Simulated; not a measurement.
# Si4Be2, PBE: a self-consistent calculation at fixed positions

Program: an electronic-structure code (development build), plane waves with its own PAW datasets. The cell is a known structure type with other elements put in, at an estimated volume. It was generated, and needn't be a real material.

## Input

Lengths are in Å, energies in eV and positions fractional. Keys for the starting density, mixing and convergence are left out.

```yaml
crystal:
  lattice:
    - [0.0, 3.550814, 0.0]
    - [3.550814, 0.0, 0.0]
    - [1.775407, 1.775407, -5.850967]
  atoms:
    - { symbol: Si, position: [0.4167, 0.4167, 0.1666] }
    - { symbol: Si, position: [0.1667, 0.6667, 0.6666] }
    - { symbol: Si, position: [0.3333, 0.8333, 0.3334] }
    - { symbol: Si, position: [0.5833, 0.5833, 0.8334] }
    - { symbol: Be, position: [0.0, 0.0, 0.0] }
    - { symbol: Be, position: [0.75, 0.25, 0.5] }
kpoints:
  mp_grid: { grid: [5, 5, 3], shift: [0.5, 0.5, 0.5] }
magnetization:
  spin_polarized: false
scf:
  occupations: { method: fermi_dirac }
  lower_state_search: "off"
hamiltonian:
  pseudopotentials: { kind: paw }
  xc: pbe
basis:
  ecutwfc: 420
```

## Result

- Free energy: -2719.6740 eV per cell, -453.2790 eV per atom (its zero depends on the PAW datasets)
- Energy extrapolated to zero smearing: -2719.6386 eV per cell
- Valence electrons: 20
- k-points at the start of the run: 24
- Spin: not polarised

Electrons near each atom are the smooth valence density's integral over a sphere (radii in Å: Si 1.40, Be 1.31). The spheres may overlap, only waves up to 11 Å⁻¹ are summed, and the values aren't ionic charges.

| Atom | Electrons |
|---|---|
| Si 1 | 4.50 |
| Si 2 | 4.50 |
| Si 3 | 4.50 |
| Si 4 | 4.50 |
| Be 5 | 1.71 |
| Be 6 | 1.71 |

Long-wave Fourier components of the smooth valence density, as its integral over the cell times exp(-iG·r), in electrons:

| h k l | d, Å | Re | Im |
|---|---|---|---|
| 0 1 0 | 3.398 | -1.97 | 1.97 |
| 0 1 1 | 3.398 | -1.96 | -1.96 |
| 1 0 0 | 3.398 | -1.97 | -1.97 |
| 1 0 1 | 3.398 | -1.96 | 1.96 |
| 0 0 2 | 2.925 | -1.14 | 0.00 |
| 0 1 2 | 2.626 | 0.31 | -0.31 |
| 0 1 -1 | 2.626 | 0.32 | 0.32 |
| 1 0 2 | 2.626 | 0.31 | 0.31 |
| 1 0 -1 | 2.626 | 0.32 | -0.32 |
| 1 1 0 | 2.307 | 1.11 | 0.00 |
| 1 1 2 | 2.307 | 1.11 | 0.00 |
| 1 -1 1 | 2.307 | 1.11 | 0.00 |
| 1 -1 -1 | 2.307 | 1.11 | 0.00 |
| 0 1 3 | 1.954 | -0.06 | -0.06 |

This state isn't known to be the ground state.
